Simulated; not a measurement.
# Cs2SnAgCl6, a composed functional: a self-consistent calculation at fixed positions

Program: an electronic-structure code (development build), plane waves with its own PAW datasets. The cell is a known structure type with other elements put in, then strained and with its atoms displaced. It was generated, and needn't be a real material.

## Input

Lengths are in Å, energies in eV and positions fractional. Keys for the starting density, mixing and convergence are left out.

```yaml
crystal:
  lattice:
    - [0.072221, 5.569157, 5.402092]
    - [5.32879, 0.232311, 5.242002]
    - [5.404582, 5.48486, 0.156519]
  atoms:
    - { symbol: Cs, position: [0.250129, 0.251007, 0.243963] }
    - { symbol: Cs, position: [0.757758, 0.743186, 0.741586] }
    - { symbol: Sn, position: [0.994455, 0.002694, 0.000551] }
    - { symbol: Ag, position: [0.513182, 0.484043, 0.502864] }
    - { symbol: Cl, position: [0.755684, 0.232034, 0.245675] }
    - { symbol: Cl, position: [0.244408, 0.756833, 0.236949] }
    - { symbol: Cl, position: [0.230032, 0.7679, 0.760513] }
    - { symbol: Cl, position: [0.756319, 0.254083, 0.754153] }
    - { symbol: Cl, position: [0.244513, 0.234479, 0.769812] }
    - { symbol: Cl, position: [0.760073, 0.757076, 0.237494] }
kpoints:
  mp_grid: { grid: [3, 3, 3], shift: [0.0, 0.0, 0.0] }
magnetization:
  spin_polarized: false
scf:
  occupations: { method: gaussian, width: 0.2349 }
  lower_state_search: "off"
hamiltonian:
  pseudopotentials: { kind: paw }
  xc: { exchange: r2scan, correlation: pbesol }
basis:
  ecutwfc: 500
```

## Result

- Free energy: -31587.2922 eV per cell, -3158.7292 eV per atom (its zero depends on the PAW datasets)
- Energy extrapolated to zero smearing: -31587.2734 eV per cell
- Valence electrons: 93
- k-points at the start of the run: 14
- Spin: not polarised

Electrons near each atom are the smooth valence density's integral over a sphere (radii in Å: Cs 1.40, Sn 1.40, Ag 1.40, Cl 1.28). The spheres may overlap, only waves up to 11 Å⁻¹ are summed, and the values aren't ionic charges.

| Atom | Electrons |
|---|---|
| Cs 1 | 6.68 |
| Cs 2 | 6.68 |
| Sn 3 | 12.09 |
| Ag 4 | 17.84 |
| Cl 5 | 6.26 |
| Cl 6 | 6.24 |
| Cl 7 | 6.25 |
| Cl 8 | 6.25 |
| Cl 9 | 6.26 |
| Cl 10 | 6.26 |

Long-wave Fourier components of the smooth valence density, as its integral over the cell times exp(-iG·r), in electrons:

| h k l | d, Å | Re | Im |
|---|---|---|---|
| 1 1 1 | 6.326 | -2.91 | 0.18 |
| 1 0 0 | 6.216 | -2.82 | 1.81 |
| 0 0 1 | 6.083 | -2.87 | 0.24 |
| 0 1 0 | 5.971 | -3.15 | -1.85 |
| 1 0 1 | 5.402 | 26.9 | -1.99 |
| 0 1 1 | 5.329 | 27.1 | 0.54 |
| 1 1 0 | 5.237 | 26.9 | 0.52 |
| 2 1 1 | 3.877 | 23.7 | 0.38 |
| 1 1 2 | 3.847 | 23.7 | 0.03 |
| 1 -1 0 | 3.743 | 23.1 | -3.58 |
| 1 0 -1 | 3.739 | 23.3 | -2.11 |
| 1 2 1 | 3.732 | 23.3 | 1.14 |
| 0 1 -1 | 3.653 | 22.9 | 1.63 |
| 2 1 2 | 3.325 | -6.02 | 1.79 |

This state isn't known to be the ground state.
